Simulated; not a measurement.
# SiLiGa, r2SCAN: a self-consistent calculation at fixed positions

Program: an electronic-structure code (development build), plane waves with its own PAW datasets. The cell matches entry 1522611 of the Crystallography Open Database, at 1.048 times its volume per atom.

## Input

Lengths are in Å, energies in eV and positions fractional. Keys for the starting density, mixing and convergence are left out.

```yaml
crystal:
  lattice:
    - [0.0, 3.093638, 3.093638]
    - [3.093638, 0.0, 3.093638]
    - [3.093638, 3.093638, 0.0]
  atoms:
    - { symbol: Si, position: [0.5, 0.5, 0.5] }
    - { symbol: Li, position: [0.0, 0.0, 0.0] }
    - { symbol: Ga, position: [0.25, 0.25, 0.25] }
kpoints:
  mp_grid: { grid: [5, 5, 5], shift: [0.0, 0.0, 0.0] }
magnetization:
  spin_polarized: false
scf:
  occupations: { method: gaussian, width: 0.1625 }
  lower_state_search: "off"
hamiltonian:
  pseudopotentials: { kind: paw }
  xc: r2scan
basis:
  ecutwfc: 500
```

## Result

- Free energy: -4634.7347 eV per cell, -1544.9116 eV per atom (its zero depends on the PAW datasets)
- Energy extrapolated to zero smearing: -4634.7322 eV per cell
- Valence electrons: 20
- k-points at the start of the run: 10
- Spin: not polarised

Electrons near each atom are the smooth valence density's integral over a sphere (radii in Å: Si 1.40, Li 1.40, Ga 1.40). The spheres may overlap, only waves up to 11 Å⁻¹ are summed, and the values aren't ionic charges.

| Atom | Electrons |
|---|---|
| Si 1 | 3.01 |
| Li 2 | 2.56 |
| Ga 3 | 12.07 |

Long-wave Fourier components of the smooth valence density, as its integral over the cell times exp(-iG·r), in electrons:

| h k l | d, Å | Re | Im |
|---|---|---|---|
| 0 1 0 | 3.572 | 0.36 | -9.93 |
| 1 0 0 | 3.572 | 0.36 | -9.93 |
| 1 1 1 | 3.572 | 0.36 | 9.93 |
| 0 0 1 | 3.572 | 0.36 | -9.93 |
| 0 1 1 | 3.094 | -6.28 | 0.00 |
| 1 0 1 | 3.094 | -6.28 | 0.00 |
| 1 1 0 | 3.094 | -6.28 | 0.00 |
| 1 1 2 | 2.188 | 9.07 | 0.00 |
| 1 2 1 | 2.188 | 9.07 | 0.00 |
| 1 -1 0 | 2.188 | 9.07 | 0.00 |
| 2 1 1 | 2.188 | 9.07 | 0.00 |
| 0 1 -1 | 2.188 | 9.07 | 0.00 |
| 1 0 -1 | 2.188 | 9.07 | 0.00 |
| 1 2 0 | 1.865 | 1.57 | 6.47 |

This state isn't known to be the ground state.
